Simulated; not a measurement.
# SrSe, r2SCAN: a self-consistent calculation at fixed positions

Program: an electronic-structure code (development build), plane waves with its own PAW datasets. The cell is a known structure type with other elements put in, at an estimated volume. It was generated, and needn't be a real material.

## Input

Lengths are in Å, energies in eV and positions fractional. Keys for the starting density, mixing and convergence are left out.

```yaml
crystal:
  lattice:
    - [0.0, 3.073695, 3.073695]
    - [3.073695, 0.0, 3.073695]
    - [3.073695, 3.073695, 0.0]
  atoms:
    - { symbol: Sr, position: [0.0, 0.0, 0.0] }
    - { symbol: Se, position: [0.5, 0.5, 0.5] }
kpoints:
  mp_grid: { grid: [5, 5, 5], shift: [0.0, 0.0, 0.0] }
magnetization:
  spin_polarized: false
scf:
  occupations: { method: fermi_dirac, width: 0.0666 }
  lower_state_search: "off"
hamiltonian:
  pseudopotentials: { kind: paw }
  xc: r2scan
basis:
  ecutwfc: 500
```

## Result

- Free energy: -9037.9648 eV per cell, -4518.9824 eV per atom (its zero depends on the PAW datasets)
- Energy extrapolated to zero smearing: -9037.9648 eV per cell
- Valence electrons: 26
- k-points at the start of the run: 10
- Spin: not polarised

Electrons near each atom are the smooth valence density's integral over a sphere (radii in Å: Sr 1.40, Se 1.40). The spheres may overlap, only waves up to 11 Å⁻¹ are summed, and the values aren't ionic charges.

| Atom | Electrons |
|---|---|
| Sr 1 | 8.00 |
| Se 2 | 15.18 |

Long-wave Fourier components of the smooth valence density, as its integral over the cell times exp(-iG·r), in electrons:

| h k l | d, Å | Re | Im |
|---|---|---|---|
| 0 1 0 | 3.549 | -6.63 | 0.00 |
| 1 0 0 | 3.549 | -6.63 | 0.00 |
| 0 0 1 | 3.549 | -6.63 | 0.00 |
| 1 1 1 | 3.549 | -6.63 | 0.00 |
| 1 1 0 | 3.074 | 15.9 | 0.00 |
| 0 1 1 | 3.074 | 15.9 | 0.00 |
| 1 0 1 | 3.074 | 15.9 | 0.00 |
| 1 -1 0 | 2.173 | 11.2 | 0.00 |
| 1 2 1 | 2.173 | 11.2 | 0.00 |
| 2 1 1 | 2.173 | 11.2 | 0.00 |
| 0 1 -1 | 2.173 | 11.2 | 0.00 |
| 1 0 -1 | 2.173 | 11.2 | 0.00 |
| 1 1 2 | 2.173 | 11.2 | 0.00 |
| 1 -1 1 | 1.853 | -5.20 | 0.00 |

This state isn't known to be the ground state.
